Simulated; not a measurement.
# AuIn, PBE: a self-consistent calculation at fixed positions

Program: an electronic-structure code (development build), plane waves with its own PAW datasets. The cell is a crystal's, with a point defect. It was generated, and needn't be a real material.

## Input

Lengths are in Å, energies in eV and positions fractional. Keys for the starting density, mixing and convergence are left out.

```yaml
crystal:
  lattice:
    - [0.01683, 3.044717, 3.287571]
    - [3.248935, -0.057857, 3.362258]
    - [3.237585, 3.108053, -0.046507]
  atoms:
    - { symbol: Au, position: [0.993236, 0.971551, 0.061833] }
    - { symbol: In, position: [0.26915, 0.20859, 0.30869] }
kpoints:
  mp_grid: { grid: [5, 5, 5], shift: [0.0, 0.5, 0.5] }
magnetization:
  spin_polarized: false
scf:
  occupations: { method: fermi_dirac }
  lower_state_search: "off"
hamiltonian:
  pseudopotentials: { kind: paw }
  xc: pbe
basis:
  ecutwfc: 420
```

## Result

- Free energy: -18747.0353 eV per cell, -9373.5177 eV per atom (its zero depends on the PAW datasets)
- Energy extrapolated to zero smearing: -18747.0177 eV per cell
- Valence electrons: 32
- k-points at the start of the run: 63
- Spin: not polarised

Electrons near each atom are the smooth valence density's integral over a sphere (radii in Å: Au 1.40, In 1.40). The spheres may overlap, only waves up to 11 Å⁻¹ are summed, and the values aren't ionic charges.

| Atom | Electrons |
|---|---|
| Au 1 | 17.81 |
| In 2 | 11.39 |

Long-wave Fourier components of the smooth valence density, as its integral over the cell times exp(-iG·r), in electrons:

| h k l | d, Å | Re | Im |
|---|---|---|---|
| 0 1 0 | 3.778 | 15.9 | -6.14 |
| 0 0 1 | 3.762 | 9.60 | -13.5 |
| 1 1 1 | 3.689 | 15.5 | 6.26 |
| 1 0 0 | 3.664 | 12.6 | -8.06 |
| 1 1 0 | 3.346 | 4.34 | 1.67 |
| 0 1 1 | 3.235 | 4.23 | -1.74 |
| 1 0 1 | 3.104 | 4.49 | -0.44 |
| 1 2 1 | 2.336 | 14.8 | 0.28 |
| 0 1 -1 | 2.320 | 12.1 | 8.16 |
| 1 0 -1 | 2.316 | 13.6 | 5.11 |
| 1 1 2 | 2.242 | 11.8 | -7.59 |
| 1 -1 0 | 2.237 | 13.5 | -3.20 |
| 2 1 1 | 2.234 | 13.5 | -2.94 |
| 1 2 0 | 2.023 | 4.72 | 7.24 |

This state isn't known to be the ground state.
